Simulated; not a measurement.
# C12B6N6, r2SCAN: a self-consistent calculation at fixed positions

Program: an electronic-structure code (development build), plane waves with its own PAW datasets. The cell is a slab in vacuum. It was generated, and needn't be a real material.

## Input

Lengths are in Å, energies in eV and positions fractional. Keys for the starting density, mixing and convergence are left out.

```yaml
crystal:
  lattice:
    - [5.023254, 0.0, 0.0]
    - [0.020779, 3.47434, 0.0]
    - [0.0, 0.0, 20.314912]
  atoms:
    - { symbol: C, position: [0.125538, 0.240959, 0.033163] }
    - { symbol: C, position: [0.619804, 0.236822, 0.160969] }
    - { symbol: C, position: [0.091452, 0.229702, 0.289316] }
    - { symbol: C, position: [0.365896, 0.750825, 0.095507] }
    - { symbol: C, position: [0.848417, 0.733072, 0.223605] }
    - { symbol: C, position: [0.337479, 0.731219, 0.352566] }
    - { symbol: B, position: [0.622372, 0.255642, 0.031128] }
    - { symbol: B, position: [0.109203, 0.244959, 0.161426] }
    - { symbol: B, position: [0.596721, 0.222181, 0.289339] }
    - { symbol: B, position: [0.865324, 0.748615, 0.096578] }
    - { symbol: B, position: [0.352854, 0.739711, 0.227186] }
    - { symbol: B, position: [0.83959, 0.719345, 0.354028] }
    - { symbol: "N", position: [0.606591, 0.995446, 0.097855] }
    - { symbol: "N", position: [0.093452, 0.985054, 0.224684] }
    - { symbol: "N", position: [0.586325, 0.969575, 0.354372] }
    - { symbol: "N", position: [0.874866, 0.502075, 0.030545] }
    - { symbol: "N", position: [0.364203, 0.487825, 0.159324] }
    - { symbol: "N", position: [0.857825, 0.48044, 0.288373] }
    - { symbol: C, position: [0.120574, 0.982546, 0.095526] }
    - { symbol: C, position: [0.611345, 0.983746, 0.223674] }
    - { symbol: C, position: [0.095193, 0.972004, 0.352024] }
    - { symbol: C, position: [0.366862, 0.495344, 0.033364] }
    - { symbol: C, position: [0.856229, 0.494902, 0.162926] }
    - { symbol: C, position: [0.346975, 0.491693, 0.290456] }
kpoints:
  mp_grid: { grid: [4, 5, 1], shift: [0.0, 0.0, 0.0] }
magnetization:
  spin_polarized: false
scf:
  occupations: { method: cold, width: 0.0239 }
  lower_state_search: "off"
hamiltonian:
  pseudopotentials: { kind: paw }
  xc: r2scan
basis:
  ecutwfc: 500
```

## Result

- Free energy: -6259.2360 eV per cell, -260.8015 eV per atom (its zero depends on the PAW datasets)
- Energy extrapolated to zero smearing: -6259.2358 eV per cell
- Valence electrons: 96
- k-points at the start of the run: 11
- Spin: not polarised

Electrons near each atom are the smooth valence density's integral over a sphere (radii in Å: C 1.06, B 1.15, N 1.02). The spheres may overlap, only waves up to 11 Å⁻¹ are summed, and the values aren't ionic charges.

| Atom | Electrons |
|---|---|
| C 1 | 4.19 |
| C 2 | 4.65 |
| C 3 | 4.64 |
| C 4 | 4.70 |
| C 5 | 4.75 |
| C 6 | 4.36 |
| B 7 | 3.61 |
| B 8 | 4.35 |
| B 9 | 4.21 |
| B 10 | 4.28 |
| B 11 | 4.28 |
| B 12 | 3.66 |
| N 13 | 5.52 |
| N 14 | 5.51 |
| N 15 | 5.28 |
| N 16 | 5.23 |
| N 17 | 5.43 |
| N 18 | 5.52 |
| C 19 | 4.78 |
| C 20 | 4.85 |
| C 21 | 4.39 |
| C 22 | 4.40 |
| C 23 | 4.89 |
| C 24 | 4.71 |

Long-wave Fourier components of the smooth valence density, as the integral over the cell of the density times exp(-iG·r), in electrons:

| h k l | d, Å | Re | Im |
|---|---|---|---|
| 0 0 1 | 20.315 | 25.9 | -69.0 |
| 0 0 2 | 10.158 | -19.1 | -16.7 |
| 0 0 3 | 6.772 | 10.4 | -5.48 |
| 0 0 4 | 5.079 | -2.32 | -17.5 |
| 1 0 0 | 5.023 | 0.28 | -0.21 |
| 1 0 1 | 4.876 | 0.63 | -0.06 |
| 1 0 -1 | 4.876 | 0.28 | 0.12 |
| 1 0 2 | 4.503 | -0.52 | -0.14 |
| 1 0 -2 | 4.503 | -1.40 | -1.78 |
| 0 0 5 | 4.063 | -2.84 | -0.53 |
| 1 0 3 | 4.034 | 0.56 | 2.88 |
| 1 0 -3 | 4.034 | 3.35 | -5.10 |
| 1 0 4 | 3.571 | 4.94 | 0.45 |
| 1 0 -4 | 3.571 | 7.91 | 1.75 |

This state isn't known to be the ground state.
